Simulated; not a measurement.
# Al2Se4Hg, r2SCAN: a self-consistent calculation at fixed positions

Program: an electronic-structure code (development build), plane waves with its own PAW datasets. The cell is a known structure type with other elements put in, then strained and with its atoms displaced. It was generated, and needn't be a real material.

## Input

Lengths are in Å, energies in eV and positions fractional. Keys for the starting density, mixing and convergence are left out.

```yaml
crystal:
  lattice:
    - [-0.040493, 5.802518, 0.064746]
    - [5.65152, -0.040493, 0.097323]
    - [2.713725, 2.819948, -5.153267]
  atoms:
    - { symbol: Al, position: [0.782659, 0.248494, 0.524478] }
    - { symbol: Se, position: [0.371324, 0.374322, 0.765299] }
    - { symbol: Se, position: [0.592388, 0.16574, 0.227622] }
    - { symbol: Se, position: [0.885118, 0.851573, 0.719417] }
    - { symbol: Se, position: [0.172028, 0.649177, 0.213102] }
    - { symbol: Al, position: [0.483133, 0.517441, 0.016062] }
    - { symbol: Hg, position: [0.024631, 0.017217, 0.004198] }
kpoints:
  mp_grid: { grid: [4, 4, 4], shift: [0.0, 0.5, 0.5] }
magnetization:
  spin_polarized: false
scf:
  occupations: { method: fermi_dirac }
  lower_state_search: "off"
hamiltonian:
  pseudopotentials: { kind: paw }
  xc: r2scan
basis:
  ecutwfc: 500
```

## Result

- Free energy: -36824.2080 eV per cell, -5260.6011 eV per atom (its zero depends on the PAW datasets)
- Energy extrapolated to zero smearing: -36824.2080 eV per cell
- Valence electrons: 90
- k-points at the start of the run: 32
- Spin: not polarised

Electrons near each atom are the smooth valence density's integral over a sphere (radii in Å: Al 1.40, Se 1.40, Hg 1.40). The spheres may overlap, only waves up to 11 Å⁻¹ are summed, and the values aren't ionic charges.

| Atom | Electrons |
|---|---|
| Al 1 | 1.95 |
| Se 2 | 15.36 |
| Se 3 | 15.19 |
| Se 4 | 15.18 |
| Se 5 | 15.44 |
| Al 6 | 2.86 |
| Hg 7 | 18.84 |

Long-wave Fourier components of the smooth valence density, as its integral over the cell times exp(-iG·r), in electrons:

| h k l | d, Å | Re | Im |
|---|---|---|---|
| 0 0 1 | 5.231 | 20.7 | -0.20 |
| 1 0 0 | 5.124 | 10.9 | -6.76 |
| 0 1 0 | 5.045 | 12.3 | -2.62 |
| 1 0 1 | 5.024 | 7.85 | -2.96 |
| 0 1 1 | 4.899 | 9.48 | -3.20 |
| 1 -1 0 | 4.077 | 16.3 | -6.53 |
| 1 1 1 | 4.017 | 14.6 | -8.24 |
| 1 1 0 | 3.251 | 18.4 | 41.3 |
| 1 -1 1 | 3.230 | 7.87 | 42.6 |
| 1 -1 -1 | 3.202 | 10.5 | -43.4 |
| 1 1 2 | 3.125 | 19.2 | -47.5 |
| 1 0 -1 | 3.020 | 12.3 | -10.1 |
| 0 1 -1 | 3.015 | 10.8 | -2.12 |
| 1 0 2 | 2.959 | 17.3 | -2.59 |

This state isn't known to be the ground state.
